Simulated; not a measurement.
# Ru6Si3Ce3, PBE: a self-consistent calculation at fixed positions

Program: an electronic-structure code (development build), plane waves with its own PAW datasets. The cell is a known structure type with other elements put in, at an estimated volume. It was generated, and needn't be a real material.

## Input

Lengths are in Å, energies in eV and positions fractional. Keys for the starting density, mixing and convergence are left out.

```yaml
crystal:
  lattice:
    - [5.675521, 0.0, 0.0]
    - [-2.83776, 4.915149, 0.0]
    - [0.0, 0.0, 8.152785]
  atoms:
    - { symbol: Ru, position: [0.15128, 0.30256, 0.0] }
    - { symbol: Ru, position: [0.84872, 0.15128, 0.33333] }
    - { symbol: Ru, position: [0.69744, 0.84872, 0.66667] }
    - { symbol: Ru, position: [0.84872, 0.69744, 0.0] }
    - { symbol: Ru, position: [0.15128, 0.84872, 0.33333] }
    - { symbol: Ru, position: [0.30256, 0.15128, 0.66667] }
    - { symbol: Si, position: [0.5, 0.0, 0.5] }
    - { symbol: Si, position: [0.5, 0.5, 0.83333] }
    - { symbol: Si, position: [0.0, 0.5, 0.16667] }
    - { symbol: Ce, position: [0.5, 0.0, 0.0] }
    - { symbol: Ce, position: [0.5, 0.5, 0.33333] }
    - { symbol: Ce, position: [0.0, 0.5, 0.66667] }
kpoints:
  mp_grid: { grid: [4, 4, 3], shift: [0.0, 0.0, 0.0] }
magnetization:
  spin_polarized: false
scf:
  occupations: { method: fermi_dirac }
  lower_state_search: "off"
hamiltonian:
  pseudopotentials: { kind: paw }
  xc: pbe
basis:
  ecutwfc: 420
```

## Result

- Free energy: -56907.9014 eV per cell, -4742.3251 eV per atom (its zero depends on the PAW datasets)
- Energy extrapolated to zero smearing: -56907.5812 eV per cell
- Valence electrons: 144
- k-points at the start of the run: 8
- Spin: not polarised

Electrons near each atom are the smooth valence density's integral over a sphere (radii in Å: Ru 1.40, Si 1.40, Ce 1.40). The spheres may overlap, only waves up to 11 Å⁻¹ are summed, and the values aren't ionic charges.

| Atom | Electrons |
|---|---|
| Ru 1 | 15.36 |
| Ru 2 | 15.36 |
| Ru 3 | 15.36 |
| Ru 4 | 15.36 |
| Ru 5 | 15.36 |
| Ru 6 | 15.36 |
| Si 7 | 4.77 |
| Si 8 | 4.77 |
| Si 9 | 4.77 |
| Ce 10 | 9.30 |
| Ce 11 | 9.30 |
| Ce 12 | 9.30 |

Long-wave Fourier components of the smooth valence density, as its integral over the cell times exp(-iG·r), in electrons:

| h k l | d, Å | Re | Im |
|---|---|---|---|
| 0 1 0 | 4.915 | 11.3 | 0.00 |
| 1 0 0 | 4.915 | 11.3 | 0.00 |
| 1 -1 0 | 4.915 | 11.3 | 0.00 |
| 0 1 1 | 4.209 | -12.4 | 0.00 |
| 0 1 -1 | 4.209 | -12.4 | 0.00 |
| 1 0 1 | 4.209 | 6.21 | -10.7 |
| 1 0 -1 | 4.209 | 6.21 | 10.7 |
| 1 -1 1 | 4.209 | 6.21 | 10.7 |
| 1 -1 -1 | 4.209 | 6.21 | -10.7 |
| 1 -1 2 | 3.138 | 3.01 | -5.21 |
| 1 -1 -2 | 3.138 | 3.01 | 5.21 |
| 0 1 2 | 3.138 | -6.02 | 0.00 |
| 0 1 -2 | 3.138 | -6.02 | 0.00 |
| 1 0 2 | 3.138 | 3.01 | 5.21 |

This state isn't known to be the ground state.
